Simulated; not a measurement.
# Al8Ni8, PBE: a self-consistent calculation at fixed positions

Program: an electronic-structure code (development build), plane waves with its own PAW datasets. The cell is strained, with displaced atoms. It was generated, and needn't be a real material.

## Input

Lengths are in Å, energies in eV and positions fractional. Keys for the starting density, mixing and convergence are left out.

```yaml
crystal:
  lattice:
    - [5.686747, -0.026237, 0.038207]
    - [-0.026237, 5.54462, 0.020072]
    - [0.038207, 0.020072, 5.674748]
  atoms:
    - { symbol: Al, position: [0.997582, 0.996008, 0.011338] }
    - { symbol: Al, position: [0.961209, 0.469625, 0.032921] }
    - { symbol: Al, position: [0.48571, 0.988357, 0.056876] }
    - { symbol: Al, position: [0.499452, 0.983598, 0.47886] }
    - { symbol: Al, position: [0.467757, 0.479723, 0.002439] }
    - { symbol: Al, position: [0.479203, 0.484024, 0.461748] }
    - { symbol: Al, position: [0.988875, 0.986772, 0.513574] }
    - { symbol: Al, position: [0.030809, 0.507791, 0.5145] }
    - { symbol: Ni, position: [0.241592, 0.26029, 0.257179] }
    - { symbol: Ni, position: [0.243553, 0.760443, 0.230811] }
    - { symbol: Ni, position: [0.747507, 0.257341, 0.255473] }
    - { symbol: Ni, position: [0.727175, 0.239702, 0.757223] }
    - { symbol: Ni, position: [0.728587, 0.760459, 0.242084] }
    - { symbol: Ni, position: [0.752934, 0.708905, 0.777543] }
    - { symbol: Ni, position: [0.226311, 0.302909, 0.744313] }
    - { symbol: Ni, position: [0.266985, 0.759761, 0.71457] }
kpoints:
  mp_grid: { grid: [3, 3, 3], shift: [0.0, 0.0, 0.0] }
magnetization:
  spin_polarized: false
scf:
  occupations: { method: fermi_dirac }
  lower_state_search: "off"
hamiltonian:
  pseudopotentials: { kind: paw }
  xc: pbe
basis:
  ecutwfc: 420
```

## Result

- Free energy: -51023.4461 eV per cell, -3188.9654 eV per atom (its zero depends on the PAW datasets)
- Energy extrapolated to zero smearing: -51023.3159 eV per cell
- Valence electrons: 168
- k-points at the start of the run: 14
- Spin: not polarised

Electrons near each atom are the smooth valence density's integral over a sphere (radii in Å: Al 1.40, Ni 1.38). The spheres may overlap, only waves up to 11 Å⁻¹ are summed, and the values aren't ionic charges.

| Atom | Electrons |
|---|---|
| Al 1 | 2.72 |
| Al 2 | 3.02 |
| Al 3 | 3.09 |
| Al 4 | 2.91 |
| Al 5 | 2.92 |
| Al 6 | 2.99 |
| Al 7 | 2.67 |
| Al 8 | 3.08 |
| Ni 9 | 18.37 |
| Ni 10 | 18.36 |
| Ni 11 | 18.28 |
| Ni 12 | 17.94 |
| Ni 13 | 18.29 |
| Ni 14 | 18.00 |
| Ni 15 | 18.20 |
| Ni 16 | 18.14 |

Long-wave Fourier components of the smooth valence density, as its integral over the cell times exp(-iG·r), in electrons:

| h k l | d, Å | Re | Im |
|---|---|---|---|
| 1 0 0 | 5.686 | -2.36 | -0.59 |
| 0 0 1 | 5.674 | 0.77 | -2.16 |
| 0 1 0 | 5.544 | -7.17 | 0.18 |
| 1 0 1 | 4.044 | -0.03 | 7.16 |
| 1 0 -1 | 3.990 | 0.45 | 6.13 |
| 1 -1 0 | 3.989 | -2.57 | 5.03 |
| 0 1 1 | 3.980 | -0.40 | -5.06 |
| 0 1 -1 | 3.951 | -0.54 | 9.74 |
| 1 1 0 | 3.951 | 0.20 | -1.57 |
| 1 -1 1 | 3.270 | 3.18 | -2.88 |
| 1 1 1 | 3.265 | -4.68 | -0.36 |
| 1 -1 -1 | 3.256 | 3.46 | 0.06 |
| 1 1 -1 | 3.221 | -1.44 | -0.95 |
| 2 0 0 | 2.843 | -101 | -10.3 |

This state isn't known to be the ground state.
